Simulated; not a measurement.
# Zn6Ge2, PBE: a self-consistent calculation at fixed positions

Program: an electronic-structure code (development build), plane waves with its own PAW datasets. The cell is a known structure type with other elements put in, at an estimated volume. It was generated, and needn't be a real material.

## Input

Lengths are in Å, energies in eV and positions fractional. Keys for the starting density, mixing and convergence are left out.

```yaml
crystal:
  lattice:
    - [5.5117, 0.0, 0.0]
    - [-2.75585, 4.773277, 0.0]
    - [0.0, 0.0, 4.501915]
  atoms:
    - { symbol: Zn, position: [0.839, 0.678, 0.25] }
    - { symbol: Zn, position: [0.161, 0.839, 0.75] }
    - { symbol: Zn, position: [0.322, 0.161, 0.25] }
    - { symbol: Zn, position: [0.161, 0.322, 0.75] }
    - { symbol: Zn, position: [0.839, 0.161, 0.25] }
    - { symbol: Zn, position: [0.678, 0.839, 0.75] }
    - { symbol: Ge, position: [0.3333, 0.6667, 0.25] }
    - { symbol: Ge, position: [0.6666, 0.3333, 0.75] }
kpoints:
  mp_grid: { grid: [4, 4, 4], shift: [0.0, 0.0, 0.5] }
magnetization:
  spin_polarized: false
scf:
  occupations: { method: fermi_dirac }
  lower_state_search: "off"
hamiltonian:
  pseudopotentials: { kind: paw }
  xc: pbe
basis:
  ecutwfc: 420
```

## Result

- Free energy: -28502.5984 eV per cell, -3562.8248 eV per atom (its zero depends on the PAW datasets)
- Energy extrapolated to zero smearing: -28502.5497 eV per cell
- Valence electrons: 100
- k-points at the start of the run: 14
- Spin: not polarised

Electrons near each atom are the smooth valence density's integral over a sphere (radii in Å: Zn 1.40, Ge 1.40). The spheres may overlap, only waves up to 11 Å⁻¹ are summed, and the values aren't ionic charges.

| Atom | Electrons |
|---|---|
| Zn 1 | 11.36 |
| Zn 2 | 11.37 |
| Zn 3 | 11.37 |
| Zn 4 | 11.36 |
| Zn 5 | 11.37 |
| Zn 6 | 11.37 |
| Ge 7 | 12.91 |
| Ge 8 | 12.91 |

Long-wave Fourier components of the smooth valence density, as its integral over the cell times exp(-iG·r), in electrons:

| h k l | d, Å | Re | Im |
|---|---|---|---|
| 0 1 0 | 4.773 | 0.94 | 0.00 |
| 1 0 0 | 4.773 | 0.93 | 0.00 |
| 1 -1 0 | 4.773 | 0.93 | 0.00 |
| 0 1 1 | 3.275 | 3.52 | 0.00 |
| 0 1 -1 | 3.275 | -3.52 | 0.00 |
| 1 0 1 | 3.275 | -3.52 | -0.01 |
| 1 0 -1 | 3.275 | 3.52 | 0.01 |
| 1 -1 1 | 3.275 | 3.52 | 0.01 |
| 1 -1 -1 | 3.275 | -3.52 | -0.01 |
| 1 1 0 | 2.756 | 2.54 | 0.01 |
| 1 -2 0 | 2.756 | 2.54 | 0.01 |
| 2 -1 0 | 2.756 | 2.54 | 0.01 |
| 0 2 0 | 2.387 | -30.1 | 0.00 |
| 2 0 0 | 2.387 | -30.1 | -0.01 |

This state isn't known to be the ground state.
